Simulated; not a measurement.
# Na4HgP2, PBEsol: a self-consistent calculation at fixed positions

Program: an electronic-structure code (development build), plane waves with its own PAW datasets. The cell is a known structure type with other elements put in, at an estimated volume, with no exact symmetry. It was generated, and needn't be a real material.

## Input

Lengths are in Å, energies in eV and positions fractional. Keys for the starting density, mixing and convergence are left out.

```yaml
crystal:
  lattice:
    - [5.00288225, 0.0278785, -0.05828201]
    - [-2.47729737, 4.37171135, -0.01464862]
    - [-0.11481068, -3.00940644, 8.60680336]
  atoms:
    - { symbol: Na, position: [0.219309, 0.420838, 0.595704] }
    - { symbol: Na, position: [0.717825, 0.52286, 0.384739] }
    - { symbol: Hg, position: [0.962094, 0.024832, 0.028604] }
    - { symbol: P, position: [0.076659, 0.190783, 0.301497] }
    - { symbol: P, position: [0.952492, 0.802176, 0.710202] }
    - { symbol: Na, position: [0.430182, 0.761555, 0.239612] }
    - { symbol: Na, position: [0.612308, 0.178157, 0.789553] }
kpoints:
  mp_grid: { grid: [4, 4, 2], shift: [0.5, 0.5, 0.5] }
magnetization:
  spin_polarized: false
scf:
  occupations: { method: methfessel_paxton, width: 0.0551 }
  lower_state_search: "off"
hamiltonian:
  pseudopotentials: { kind: paw }
  xc: pbesol
basis:
  ecutwfc: 420
```

## Result

- Free energy: -21052.9698 eV per cell, -3007.5671 eV per atom (its zero depends on the PAW datasets)
- Energy extrapolated to zero smearing: -21052.9698 eV per cell
- Valence electrons: 66
- k-points at the start of the run: 16
- Spin: not polarised

Electrons near each atom are the smooth valence density's integral over a sphere (radii in Å: Na 1.40, Hg 1.40, P 1.39). The spheres may overlap, only waves up to 11 Å⁻¹ are summed, and the values aren't ionic charges.

| Atom | Electrons |
|---|---|
| Na 1 | 8.36 |
| Na 2 | 8.33 |
| Hg 3 | 18.63 |
| P 4 | 4.54 |
| P 5 | 4.23 |
| Na 6 | 8.31 |
| Na 7 | 8.27 |

Long-wave Fourier components of the smooth valence density, as its integral over the cell times exp(-iG·r), in electrons:

| h k l | d, Å | Re | Im |
|---|---|---|---|
| 0 0 1 | 8.575 | 5.07 | -4.22 |
| 0 1 -1 | 4.337 | 16.0 | -2.15 |
| 0 0 2 | 4.287 | -1.37 | -2.01 |
| 1 0 0 | 4.282 | 8.57 | 4.79 |
| 1 -1 0 | 4.272 | 12.9 | 9.15 |
| 1 0 -1 | 4.171 | 11.7 | 4.75 |
| 0 1 0 | 4.125 | 7.17 | -4.13 |
| 1 -1 1 | 4.087 | 13.1 | -1.50 |
| 0 1 -2 | 3.657 | 3.79 | -0.21 |
| 1 -1 -1 | 3.606 | 1.29 | 10.4 |
| 1 0 1 | 3.562 | 10.3 | 5.49 |
| 1 0 -2 | 3.379 | 33.6 | 9.45 |
| 0 1 1 | 3.305 | 34.6 | 0.05 |
| 1 -1 2 | 3.294 | 33.8 | -2.89 |

This state isn't known to be the ground state.
